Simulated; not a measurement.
# Cd4Ge6Cl2, LDA: a self-consistent calculation at fixed positions

Program: an electronic-structure code (development build), plane waves with its own PAW datasets. The cell is a known structure type with other elements put in, then strained and with its atoms displaced. It was generated, and needn't be a real material.

## Input

Lengths are in Å, energies in eV and positions fractional. Keys for the starting density, mixing and convergence are left out.

```yaml
crystal:
  lattice:
    - [3.834397, 4.352364, 0.07448]
    - [3.877713, -4.390786, 0.036361]
    - [1.266643, -0.038308, -7.200369]
  atoms:
    - { symbol: Cd, position: [0.176593, 0.848907, 0.009971] }
    - { symbol: Cd, position: [0.844513, 0.141428, 0.508791] }
    - { symbol: Cd, position: [0.633992, 0.331161, 0.944562] }
    - { symbol: Cd, position: [0.340658, 0.624163, 0.422784] }
    - { symbol: Ge, position: [0.156228, 0.059213, 0.699023] }
    - { symbol: Ge, position: [0.045394, 0.170841, 0.165088] }
    - { symbol: Ge, position: [0.06716, 0.423282, 0.97185] }
    - { symbol: Ge, position: [0.405603, 0.042726, 0.461931] }
    - { symbol: Ge, position: [0.42608, 0.341317, 0.227223] }
    - { symbol: Ge, position: [0.342272, 0.433427, 0.712875] }
    - { symbol: Cl, position: [0.600333, 0.902573, 0.012609] }
    - { symbol: Cl, position: [0.92768, 0.58714, 0.505003] }
kpoints:
  mp_grid: { grid: [3, 3, 3], shift: [0.0, 0.5, 0.5] }
magnetization:
  spin_polarized: false
scf:
  occupations: { method: fermi_dirac }
  lower_state_search: "off"
hamiltonian:
  pseudopotentials: { kind: paw }
  xc: lda
basis:
  ecutwfc: 420
```

## Result

- Free energy: -59848.0781 eV per cell, -4987.3398 eV per atom (its zero depends on the PAW datasets)
- Energy extrapolated to zero smearing: -59847.9881 eV per cell
- Valence electrons: 178
- k-points at the start of the run: 14
- Spin: not polarised

Electrons near each atom are the smooth valence density's integral over a sphere (radii in Å: Cd 1.40, Ge 1.40, Cl 1.28). The spheres may overlap, only waves up to 11 Å⁻¹ are summed, and the values aren't ionic charges.

| Atom | Electrons |
|---|---|
| Cd 1 | 19.03 |
| Cd 2 | 18.90 |
| Cd 3 | 19.07 |
| Cd 4 | 19.22 |
| Ge 5 | 13.43 |
| Ge 6 | 13.73 |
| Ge 7 | 13.75 |
| Ge 8 | 13.39 |
| Ge 9 | 13.42 |
| Ge 10 | 13.32 |
| Cl 11 | 6.24 |
| Cl 12 | 6.24 |

Long-wave Fourier components of the smooth valence density, as its integral over the cell times exp(-iG·r), in electrons:

| h k l | d, Å | Re | Im |
|---|---|---|---|
| 0 0 1 | 7.218 | 2.51 | -2.60 |
| 0 1 0 | 5.766 | 0.44 | -35.8 |
| 1 0 0 | 5.718 | -1.03 | -38.5 |
| 0 1 1 | 4.811 | -7.03 | -4.74 |
| 1 0 1 | 4.753 | 8.08 | 6.55 |
| 1 -1 0 | 4.371 | -2.72 | 4.52 |
| 1 0 -1 | 4.253 | 12.3 | -4.87 |
| 0 1 -1 | 4.251 | -11.7 | -2.96 |
| 1 1 0 | 3.807 | 37.6 | 2.24 |
| 1 -1 -1 | 3.754 | -11.6 | -28.7 |
| 1 -1 1 | 3.724 | 5.59 | -24.6 |
| 1 1 1 | 3.613 | 0.88 | -4.57 |
| 0 0 2 | 3.609 | 44.3 | 2.57 |
| 0 1 2 | 3.249 | -1.32 | -4.66 |

This state isn't known to be the ground state.
